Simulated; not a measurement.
# AlB2Pd2, PBE: a self-consistent calculation at fixed positions

Program: an electronic-structure code (development build), plane waves with its own PAW datasets. The cell is a known structure type with other elements put in, then strained and with its atoms displaced. It was generated, and needn't be a real material.

## Input

Lengths are in Å, energies in eV and positions fractional. Keys for the starting density, mixing and convergence are left out.

```yaml
crystal:
  lattice:
    - [3.013704, 0.050548, 0.008446]
    - [1.411343, -5.682523, 0.027432]
    - [-0.008307, 0.012082, -2.954597]
  atoms:
    - { symbol: Al, position: [0.013878, 0.00551, 0.993138] }
    - { symbol: B, position: [0.202247, 0.564729, 0.996083] }
    - { symbol: B, position: [0.79331, 0.438777, 0.001278] }
    - { symbol: Pd, position: [0.358049, 0.301204, 0.498361] }
    - { symbol: Pd, position: [0.634147, 0.704113, 0.514954] }
kpoints:
  mp_grid: { grid: [6, 3, 6], shift: [0.0, 0.5, 0.0] }
magnetization:
  spin_polarized: false
scf:
  occupations: { method: fermi_dirac }
  lower_state_search: "off"
hamiltonian:
  pseudopotentials: { kind: paw }
  xc: pbe
basis:
  ecutwfc: 420
```

## Result

- Free energy: -14793.9650 eV per cell, -2958.7930 eV per atom (its zero depends on the PAW datasets)
- Energy extrapolated to zero smearing: -14793.9456 eV per cell
- Valence electrons: 45
- k-points at the start of the run: 56
- Spin: not polarised

Electrons near each atom are the smooth valence density's integral over a sphere (radii in Å: Al 1.40, B 1.15, Pd 1.40). The spheres may overlap, only waves up to 11 Å⁻¹ are summed, and the values aren't ionic charges.

| Atom | Electrons |
|---|---|
| Al 1 | 2.30 |
| B 2 | 3.70 |
| B 3 | 3.70 |
| Pd 4 | 18.02 |
| Pd 5 | 17.99 |

Long-wave Fourier components of the smooth valence density, as its integral over the cell times exp(-iG·r), in electrons:

| h k l | d, Å | Re | Im |
|---|---|---|---|
| 0 1 0 | 5.705 | -12.0 | 0.14 |
| 0 0 1 | 2.954 | -19.7 | 1.02 |
| 1 0 0 | 2.937 | -13.6 | -0.40 |
| 1 1 0 | 2.889 | -11.4 | -0.16 |
| 0 2 0 | 2.853 | -16.0 | 0.54 |
| 0 1 -1 | 2.632 | 5.32 | 0.20 |
| 0 1 1 | 2.615 | 3.17 | -0.29 |
| 1 -1 0 | 2.401 | 16.2 | 0.68 |
| 1 2 0 | 2.324 | 16.8 | -0.15 |
| 1 0 -1 | 2.087 | 11.0 | 0.73 |
| 1 0 1 | 2.079 | 9.75 | -0.15 |
| 1 1 -1 | 2.074 | 7.55 | 0.39 |
| 0 2 -1 | 2.061 | 12.9 | 0.09 |
| 1 1 1 | 2.058 | 8.78 | -0.30 |

This state isn't known to be the ground state.
